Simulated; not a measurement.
# C10H6, r2SCAN: a self-consistent calculation at fixed positions

Program: an electronic-structure code (development build), plane waves with its own PAW datasets. The cell is a known structure type with other elements put in, at an estimated volume. It was generated, and needn't be a real material.

## Input

Lengths are in Å, energies in eV and positions fractional. Keys for the starting density, mixing and convergence are left out.

```yaml
crystal:
  lattice:
    - [5.553552, 0.0, 0.0]
    - [-2.776776, 4.809519, 0.0]
    - [0.0, 0.0, 4.151925]
  atoms:
    - { symbol: C, position: [0.3333, 0.6667, 0.0] }
    - { symbol: C, position: [0.6666, 0.3333, 0.5] }
    - { symbol: C, position: [0.6667, 0.3333, 0.0] }
    - { symbol: C, position: [0.3334, 0.6667, 0.5] }
    - { symbol: H, position: [0.61, 0.0, 0.25] }
    - { symbol: H, position: [0.61, 0.61, 0.75] }
    - { symbol: H, position: [0.0, 0.61, 0.25] }
    - { symbol: H, position: [0.39, 0.0, 0.75] }
    - { symbol: H, position: [0.39, 0.39, 0.25] }
    - { symbol: H, position: [0.0, 0.39, 0.75] }
    - { symbol: C, position: [0.25, 0.0, 0.25] }
    - { symbol: C, position: [0.25, 0.25, 0.75] }
    - { symbol: C, position: [0.0, 0.25, 0.25] }
    - { symbol: C, position: [0.75, 0.0, 0.75] }
    - { symbol: C, position: [0.75, 0.75, 0.25] }
    - { symbol: C, position: [0.0, 0.75, 0.75] }
kpoints:
  mp_grid: { grid: [4, 4, 4], shift: [0.0, 0.0, 0.0] }
magnetization:
  spin_polarized: false
scf:
  occupations: { method: fermi_dirac }
  lower_state_search: "off"
hamiltonian:
  pseudopotentials: { kind: paw }
  xc: r2scan
basis:
  ecutwfc: 500
```

## Result

- Free energy: -2554.5227 eV per cell, -159.6577 eV per atom (its zero depends on the PAW datasets)
- Energy extrapolated to zero smearing: -2554.4182 eV per cell
- Valence electrons: 46
- k-points at the start of the run: 24
- Spin: not polarised

Electrons near each atom are the smooth valence density's integral over a sphere (radii in Å: C 1.06, H 0.66). The spheres may overlap, only waves up to 11 Å⁻¹ are summed, and the values aren't ionic charges.

| Atom | Electrons |
|---|---|
| C 1 | 3.21 |
| C 2 | 3.21 |
| C 3 | 3.21 |
| C 4 | 3.21 |
| H 5 | 0.47 |
| H 6 | 0.47 |
| H 7 | 0.47 |
| H 8 | 0.47 |
| H 9 | 0.47 |
| H 10 | 0.47 |
| C 11 | 3.11 |
| C 12 | 3.11 |
| C 13 | 3.11 |
| C 14 | 3.11 |
| C 15 | 3.11 |
| C 16 | 3.11 |

Long-wave Fourier components of the smooth valence density, as its integral over the cell times exp(-iG·r), in electrons:

| h k l | d, Å | Re | Im |
|---|---|---|---|
| 0 1 0 | 4.809 | -0.81 | 0.00 |
| 1 0 0 | 4.809 | -0.82 | 0.00 |
| 1 -1 0 | 4.809 | -0.82 | 0.00 |
| 1 1 0 | 2.777 | 2.54 | 0.00 |
| 1 -2 0 | 2.777 | 2.54 | 0.00 |
| 2 -1 0 | 2.777 | 2.54 | 0.00 |
| 0 2 0 | 2.405 | -5.03 | 0.00 |
| 2 0 0 | 2.405 | -5.03 | 0.00 |
| 2 -2 0 | 2.405 | -5.03 | 0.00 |
| 1 1 1 | 2.308 | -3.93 | 0.00 |
| 1 1 -1 | 2.308 | 3.93 | 0.00 |
| 1 -2 1 | 2.308 | -3.93 | 0.00 |
| 1 -2 -1 | 2.308 | 3.93 | 0.00 |
| 2 -1 1 | 2.308 | 3.93 | 0.00 |

This state isn't known to be the ground state.
